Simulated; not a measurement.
# Be2Li2Ti2, r2SCAN: a self-consistent calculation at fixed positions

Program: an electronic-structure code (development build), plane waves with its own PAW datasets. The cell is a known structure type with other elements put in, then strained and with its atoms displaced. It was generated, and needn't be a real material.

## Input

Lengths are in Å, energies in eV and positions fractional. Keys for the starting density, mixing and convergence are left out.

```yaml
crystal:
  lattice:
    - [3.643471, -0.005466, -0.067719]
    - [-1.826469, 3.213014, 0.061908]
    - [-0.109861, 0.052541, 6.141323]
  atoms:
    - { symbol: Be, position: [0.299061, 0.627797, 0.001095] }
    - { symbol: Be, position: [0.666841, 0.333921, 0.514107] }
    - { symbol: Li, position: [0.934245, 0.961955, 0.121814] }
    - { symbol: Li, position: [0.960778, 0.930703, 0.651449] }
    - { symbol: Ti, position: [0.323528, 0.661444, 0.390861] }
    - { symbol: Ti, position: [0.6878, 0.329082, 0.877332] }
kpoints:
  mp_grid: { grid: [6, 6, 3], shift: [0.0, 0.0, 0.0] }
magnetization:
  spin_polarized: false
scf:
  occupations: { method: methfessel_paxton, width: 0.034 }
  lower_state_search: "off"
hamiltonian:
  pseudopotentials: { kind: paw }
  xc: r2scan
basis:
  ecutwfc: 500
```

## Result

- Free energy: -5600.5902 eV per cell, -933.4317 eV per atom (its zero depends on the PAW datasets)
- Energy extrapolated to zero smearing: -5600.5902 eV per cell
- Valence electrons: 34
- k-points at the start of the run: 56
- Spin: not polarised

Electrons near each atom are the smooth valence density's integral over a sphere (radii in Å: Be 1.31, Li 1.40, Ti 1.40). The spheres may overlap, only waves up to 11 Å⁻¹ are summed, and the values aren't ionic charges.

| Atom | Electrons |
|---|---|
| Be 1 | 2.39 |
| Be 2 | 2.42 |
| Li 3 | 3.44 |
| Li 4 | 3.50 |
| Ti 5 | 10.94 |
| Ti 6 | 11.08 |

Long-wave Fourier components of the smooth valence density, as its integral over the cell times exp(-iG·r), in electrons:

| h k l | d, Å | Re | Im |
|---|---|---|---|
| 0 0 1 | 6.138 | -0.22 | 1.13 |
| 0 1 0 | 3.210 | -4.88 | 0.93 |
| 1 -1 0 | 3.171 | -5.58 | 0.53 |
| 1 0 0 | 3.164 | -3.08 | 1.46 |
| 0 0 2 | 3.069 | 2.56 | 10.7 |
| 0 1 1 | 2.865 | 8.42 | -8.14 |
| 1 -1 -1 | 2.865 | -8.15 | -6.51 |
| 1 0 -1 | 2.839 | 9.03 | 8.29 |
| 0 1 -1 | 2.825 | -6.94 | -8.30 |
| 1 0 1 | 2.786 | -7.32 | 8.90 |
| 1 -1 1 | 2.772 | 7.75 | -7.45 |
| 1 -1 -2 | 2.251 | -0.89 | 10.2 |
| 0 1 2 | 2.237 | 0.01 | -7.69 |
| 1 0 -2 | 2.229 | -1.78 | 6.41 |

This state isn't known to be the ground state.
